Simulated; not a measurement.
# Sc2Ge2C6, HSE06: a self-consistent calculation at fixed positions

Program: an electronic-structure code (development build), plane waves with its own PAW datasets. The cell is a known structure type with other elements put in, at an estimated volume. It was generated, and needn't be a real material.

## Input

Lengths are in Å, energies in eV and positions fractional. Keys for the starting density, mixing and convergence are left out.

```yaml
crystal:
  lattice:
    - [5.203284, 0.0, 0.0]
    - [-2.601642, 4.506182, 0.0]
    - [-2.601642, 1.502061, 4.954129]
  atoms:
    - { symbol: Sc, position: [0.36388, 0.63612, 0.09164] }
    - { symbol: Sc, position: [0.63612, 0.36388, 0.90836] }
    - { symbol: Ge, position: [0.15687, 0.84313, 0.47061] }
    - { symbol: Ge, position: [0.84313, 0.15687, 0.52939] }
    - { symbol: C, position: [0.5599, 0.796, 0.7221] }
    - { symbol: C, position: [0.204, 0.0418, 0.7221] }
    - { symbol: C, position: [0.9582, 0.4401, 0.7221] }
    - { symbol: C, position: [0.4401, 0.204, 0.2779] }
    - { symbol: C, position: [0.796, 0.9582, 0.2779] }
    - { symbol: C, position: [0.0418, 0.5599, 0.2779] }
kpoints:
  mp_grid: { grid: [3, 3, 2], shift: [0, 0, 0] }
magnetization:
  spin_polarized: false
scf:
  occupations: { method: fermi_dirac }
hamiltonian:
  pseudopotentials: { kind: paw }
  xc: hse06
basis:
  ecutwfc: 420
```

## Result

The hybrid ran on the mesh above. Its free energy and density were then corrected to a 4×4×4 mesh, by adding the change that a PBE run showed between the two meshes.

- Free energy: -14350.2348 eV per cell, -1435.0235 eV per atom (its zero depends on the PAW datasets)
- Valence electrons: 74
- k-points at the start of the run: 10
- Spin: not polarised

Electrons near each atom are the smooth valence density's integral over a sphere (radii in Å: Sc 1.40, Ge 1.40, C 1.06). The spheres may overlap, only waves up to 11 Å⁻¹ are summed, and the values aren't ionic charges.

| Atom | Electrons |
|---|---|
| Sc 1 | 9.95 |
| Sc 2 | 9.95 |
| Ge 3 | 14.31 |
| Ge 4 | 14.31 |
| C 5 | 3.69 |
| C 6 | 3.69 |
| C 7 | 3.69 |
| C 8 | 3.69 |
| C 9 | 3.69 |
| C 10 | 3.69 |

Long-wave Fourier components of the smooth valence density, as its integral over the cell times exp(-iG·r), in electrons:

| h k l | d, Å | Re | Im |
|---|---|---|---|
| 0 0 1 | 4.954 | -12.2 | 0.00 |
| 1 0 0 | 4.312 | 3.90 | 0.00 |
| 1 -1 -1 | 4.312 | 3.91 | 0.00 |
| 0 1 0 | 4.312 | 3.92 | 0.00 |
| 0 1 1 | 3.853 | -12.8 | 0.00 |
| 1 0 -1 | 3.853 | -12.8 | 0.00 |
| 1 -1 0 | 3.853 | -12.8 | 0.00 |
| 0 1 -1 | 2.867 | -23.5 | 0.00 |
| 1 0 1 | 2.867 | -23.5 | 0.00 |
| 1 -1 -2 | 2.867 | -23.5 | 0.00 |
| 1 1 0 | 2.602 | 23.2 | 0.00 |
| 1 -2 -1 | 2.602 | 23.2 | 0.00 |
| 2 -1 -1 | 2.602 | 23.2 | 0.00 |
| 0 1 2 | 2.481 | 7.45 | 0.00 |

This state isn't known to be the ground state.
